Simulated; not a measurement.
# TlCs2F6Bi, r2SCAN: a self-consistent calculation at fixed positions

Program: an electronic-structure code (development build), plane waves with its own PAW datasets. The cell matches entry 1525834 of the Crystallography Open Database, at 1.014 times its volume per atom.

## Input

Lengths are in Å, energies in eV and positions fractional. Keys for the starting density, mixing and convergence are left out.

```yaml
crystal:
  lattice:
    - [0.0, 4.886811, 4.886811]
    - [4.886811, 0.0, 4.886811]
    - [4.886811, 4.886811, 0.0]
  atoms:
    - { symbol: Tl, position: [0.5, 0.5, 0.5] }
    - { symbol: Cs, position: [0.25, 0.25, 0.25] }
    - { symbol: Cs, position: [0.75, 0.75, 0.75] }
    - { symbol: F, position: [0.77, 0.23, 0.23] }
    - { symbol: F, position: [0.23, 0.77, 0.23] }
    - { symbol: F, position: [0.23, 0.77, 0.77] }
    - { symbol: F, position: [0.77, 0.23, 0.77] }
    - { symbol: F, position: [0.23, 0.23, 0.77] }
    - { symbol: F, position: [0.77, 0.77, 0.23] }
    - { symbol: Bi, position: [0.0, 0.0, 0.0] }
kpoints:
  mp_grid: { grid: [3, 3, 3], shift: [0.0, 0.0, 0.0] }
magnetization:
  spin_polarized: false
scf:
  occupations: { method: tetrahedron }
  lower_state_search: "off"
hamiltonian:
  pseudopotentials: { kind: paw }
  xc: r2scan
basis:
  ecutwfc: 500
```

## Result

- Free energy: -40108.6669 eV per cell, -4010.8667 eV per atom (its zero depends on the PAW datasets)
- Valence electrons: 88
- k-points at the start of the run: 4
- Spin: not polarised

Electrons near each atom are the smooth valence density's integral over a sphere (radii in Å: Tl 1.40, Cs 1.40, F 0.96, Bi 1.40). The spheres may overlap, only waves up to 11 Å⁻¹ are summed, and the values aren't ionic charges.

| Atom | Electrons |
|---|---|
| Tl 1 | 11.17 |
| Cs 2 | 6.66 |
| Cs 3 | 6.66 |
| F 4 | 6.71 |
| F 5 | 6.71 |
| F 6 | 6.71 |
| F 7 | 6.71 |
| F 8 | 6.71 |
| F 9 | 6.71 |
| Bi 10 | 12.63 |

Long-wave Fourier components of the smooth valence density, as its integral over the cell times exp(-iG·r), in electrons:

| h k l | d, Å | Re | Im |
|---|---|---|---|
| 0 0 1 | 5.643 | 6.33 | 0.00 |
| 0 1 0 | 5.643 | 6.33 | 0.00 |
| 1 0 0 | 5.643 | 6.33 | 0.00 |
| 1 1 1 | 5.643 | 6.33 | 0.00 |
| 0 1 1 | 4.887 | 23.2 | 0.00 |
| 1 0 1 | 4.887 | 23.2 | 0.00 |
| 1 1 0 | 4.887 | 23.2 | 0.00 |
| 0 1 -1 | 3.455 | 13.4 | 0.00 |
| 1 0 -1 | 3.455 | 13.4 | 0.00 |
| 1 1 2 | 3.455 | 13.4 | 0.00 |
| 1 2 1 | 3.455 | 13.4 | 0.00 |
| 1 -1 0 | 3.455 | 13.4 | 0.00 |
| 2 1 1 | 3.455 | 13.4 | 0.00 |
| 1 1 -1 | 2.947 | -0.43 | 0.00 |

This state isn't known to be the ground state.
